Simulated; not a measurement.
# Al2HgSe4, r2SCAN: a self-consistent calculation at fixed positions

Program: an electronic-structure code (development build), plane waves with its own PAW datasets. The cell is strained, with displaced atoms. It was generated, and needn't be a real material.

## Input

Lengths are in Å, energies in eV and positions fractional. Keys for the starting density, mixing and convergence are left out.

```yaml
crystal:
  lattice:
    - [0.05368, 5.612649, 0.116316]
    - [5.62421, 0.05368, -0.009636]
    - [2.84801, 2.723736, -5.276567]
  atoms:
    - { symbol: Al, position: [0.754347, 0.253798, 0.493099] }
    - { symbol: Hg, position: [0.002067, 0.000103, 0.004646] }
    - { symbol: Se, position: [0.40335, 0.413529, 0.72367] }
    - { symbol: Se, position: [0.582326, 0.124274, 0.277957] }
    - { symbol: Se, position: [0.86762, 0.866856, 0.721551] }
    - { symbol: Se, position: [0.133703, 0.605061, 0.276205] }
    - { symbol: Al, position: [0.506431, 0.494357, 0.990021] }
kpoints:
  mp_grid: { grid: [4, 4, 4], shift: [0.0, 0.0, 0.5] }
magnetization:
  spin_polarized: false
scf:
  occupations: { method: fermi_dirac, width: 0.0264 }
  lower_state_search: "off"
hamiltonian:
  pseudopotentials: { kind: paw }
  xc: r2scan
basis:
  ecutwfc: 500
```

## Result

- Free energy: -36826.5492 eV per cell, -5260.9356 eV per atom (its zero depends on the PAW datasets)
- Energy extrapolated to zero smearing: -36826.5492 eV per cell
- Valence electrons: 90
- k-points at the start of the run: 32
- Spin: not polarised

Electrons near each atom are the smooth valence density's integral over a sphere (radii in Å: Al 1.40, Hg 1.40, Se 1.40). The spheres may overlap, only waves up to 11 Å⁻¹ are summed, and the values aren't ionic charges.

| Atom | Electrons |
|---|---|
| Al 1 | 2.38 |
| Hg 2 | 18.68 |
| Se 3 | 15.26 |
| Se 4 | 15.27 |
| Se 5 | 15.25 |
| Se 6 | 15.22 |
| Al 7 | 2.42 |

Long-wave Fourier components of the smooth valence density, as its integral over the cell times exp(-iG·r), in electrons:

| h k l | d, Å | Re | Im |
|---|---|---|---|
| 0 0 1 | 5.327 | 7.36 | -0.45 |
| 1 0 0 | 5.049 | 10.3 | 0.25 |
| 0 1 1 | 4.981 | 11.1 | -0.93 |
| 0 1 0 | 4.965 | 11.3 | 0.29 |
| 1 0 1 | 4.880 | 10.1 | -1.53 |
| 1 1 1 | 4.010 | 15.8 | -0.79 |
| 1 -1 0 | 3.933 | 15.5 | -0.55 |
| 1 1 0 | 3.245 | 14.2 | 44.3 |
| 1 -1 -1 | 3.213 | 15.8 | -44.2 |
| 1 1 2 | 3.163 | 14.3 | -44.5 |
| 1 -1 1 | 3.117 | 12.2 | 43.1 |
| 1 0 -1 | 3.058 | 17.4 | -0.68 |
| 0 1 2 | 3.008 | 16.5 | -2.17 |
| 0 1 -1 | 2.997 | 15.8 | 1.55 |

This state isn't known to be the ground state.
